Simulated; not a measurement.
# LiRhF6, r2SCAN: a self-consistent calculation at fixed positions

Program: an electronic-structure code (development build), plane waves with its own PAW datasets. The cell matches entry 1531406 of the Crystallography Open Database, at 1.035 times its volume per atom.

## Input

Lengths are in Å, energies in eV and positions fractional. Keys for the starting density, mixing and convergence are left out.

```yaml
crystal:
  lattice:
    - [2.53888213, 1.46582313, 4.57144233]
    - [-2.53888213, 1.46582313, 4.57144233]
    - [0.0, -2.93164626, 4.57144233]
  atoms:
    - { symbol: Li, position: [0.5, 0.5, 0.5] }
    - { symbol: Rh, position: [0.0, 0.0, 0.0] }
    - { symbol: F, position: [0.2352, 0.8902, 0.6361] }
    - { symbol: F, position: [0.6361, 0.2352, 0.8902] }
    - { symbol: F, position: [0.8902, 0.6361, 0.2352] }
    - { symbol: F, position: [0.7648, 0.1098, 0.3639] }
    - { symbol: F, position: [0.3639, 0.7648, 0.1098] }
    - { symbol: F, position: [0.1098, 0.3639, 0.7648] }
kpoints:
  mp_grid: { grid: [4, 4, 4], shift: [0.0, 0.0, 0.0] }
magnetization:
  spin_polarized: false
scf:
  occupations: { method: fermi_dirac }
  lower_state_search: "off"
hamiltonian:
  pseudopotentials: { kind: paw }
  xc: r2scan
basis:
  ecutwfc: 500
```

## Result

- Free energy: -11477.2844 eV per cell, -1434.6605 eV per atom (its zero depends on the PAW datasets)
- Energy extrapolated to zero smearing: -11477.1228 eV per cell
- Valence electrons: 62
- k-points at the start of the run: 14
- Spin: not polarised

Electrons near each atom are the smooth valence density's integral over a sphere (radii in Å: Li 1.40, Rh 1.40, F 0.96). The spheres may overlap, only waves up to 11 Å⁻¹ are summed, and the values aren't ionic charges.

| Atom | Electrons |
|---|---|
| Li 1 | 3.11 |
| Rh 2 | 17.24 |
| F 3 | 6.70 |
| F 4 | 6.70 |
| F 5 | 6.70 |
| F 6 | 6.70 |
| F 7 | 6.70 |
| F 8 | 6.70 |

Long-wave Fourier components of the smooth valence density, as its integral over the cell times exp(-iG·r), in electrons:

| h k l | d, Å | Re | Im |
|---|---|---|---|
| 1 1 1 | 4.571 | 13.7 | 0.00 |
| 0 1 0 | 4.188 | 13.1 | 0.00 |
| 0 0 1 | 4.188 | 13.1 | 0.00 |
| 1 0 0 | 4.188 | 13.1 | 0.00 |
| 0 1 1 | 3.702 | 18.7 | 0.00 |
| 1 1 0 | 3.702 | 18.7 | 0.00 |
| 1 0 1 | 3.702 | 18.7 | 0.00 |
| 1 2 1 | 2.704 | 7.25 | 0.00 |
| 1 1 2 | 2.704 | 7.25 | 0.00 |
| 2 1 1 | 2.704 | 7.25 | 0.00 |
| 0 1 -1 | 2.539 | -3.14 | 0.00 |
| 1 0 -1 | 2.539 | -3.14 | 0.00 |
| 1 -1 0 | 2.539 | -3.14 | 0.00 |
| 1 2 2 | 2.327 | 5.10 | 0.00 |

This state isn't known to be the ground state.
